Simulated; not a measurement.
# YO, a composed functional: a self-consistent calculation at fixed positions

Program: an electronic-structure code (development build), plane waves with its own PAW datasets. The cell is a known structure type with other elements put in, at an estimated volume. It was generated, and needn't be a real material.

## Input

Lengths are in Å, energies in eV and positions fractional. Keys for the starting density, mixing and convergence are left out.

```yaml
crystal:
  lattice:
    - [0.0, 2.548923, 2.548923]
    - [2.548923, 0.0, 2.548923]
    - [2.548923, 2.548923, 0.0]
  atoms:
    - { symbol: "Y", position: [0.0, 0.0, 0.0] }
    - { symbol: O, position: [0.5, 0.5, 0.5] }
kpoints:
  mp_grid: { grid: [4, 4, 4], shift: [0, 0, 0] }
magnetization:
  spin_polarized: false
scf:
  occupations: { method: fermi_dirac }
hamiltonian:
  pseudopotentials: { kind: paw }
  xc: { preset: r2scan0, exx: 0.086 }
basis:
  ecutwfc: 500
```

## Result

The hybrid ran on the mesh above. Its free energy and density were then corrected to a 6×6×6 mesh, by adding the change that an r2SCAN run showed between the two meshes.

- Free energy: -4431.0050 eV per cell, -2215.5025 eV per atom (its zero depends on the PAW datasets)
- Valence electrons: 17
- k-points at the start of the run: 8
- Spin: not polarised

Electrons near each atom are the smooth valence density's integral over a sphere (radii in Å: Y 1.40, O 0.95). The spheres may overlap, only waves up to 11 Å⁻¹ are summed, and the values aren't ionic charges.

| Atom | Electrons |
|---|---|
| Y 1 | 8.85 |
| O 2 | 5.63 |

Long-wave Fourier components of the smooth valence density, as the integral over the cell of the density times exp(-iG·r), in electrons:

| h k l | d, Å | Re | Im |
|---|---|---|---|
| 0 0 1 | 2.943 | 0.67 | 0.00 |
| 0 1 0 | 2.943 | 0.67 | 0.00 |
| 1 0 0 | 2.943 | 0.67 | 0.00 |
| 1 1 1 | 2.943 | 0.67 | 0.00 |
| 0 1 1 | 2.549 | 8.26 | 0.00 |
| 1 0 1 | 2.549 | 8.26 | 0.00 |
| 1 1 0 | 2.549 | 8.26 | 0.00 |
| 0 1 -1 | 1.802 | 4.76 | 0.00 |
| 1 0 -1 | 1.802 | 4.76 | 0.00 |
| 1 1 2 | 1.802 | 4.76 | 0.00 |
| 1 2 1 | 1.802 | 4.76 | 0.00 |
| 1 -1 0 | 1.802 | 4.76 | 0.00 |
| 2 1 1 | 1.802 | 4.76 | 0.00 |
| 1 1 -1 | 1.537 | -0.47 | 0.00 |

This state isn't known to be the ground state.
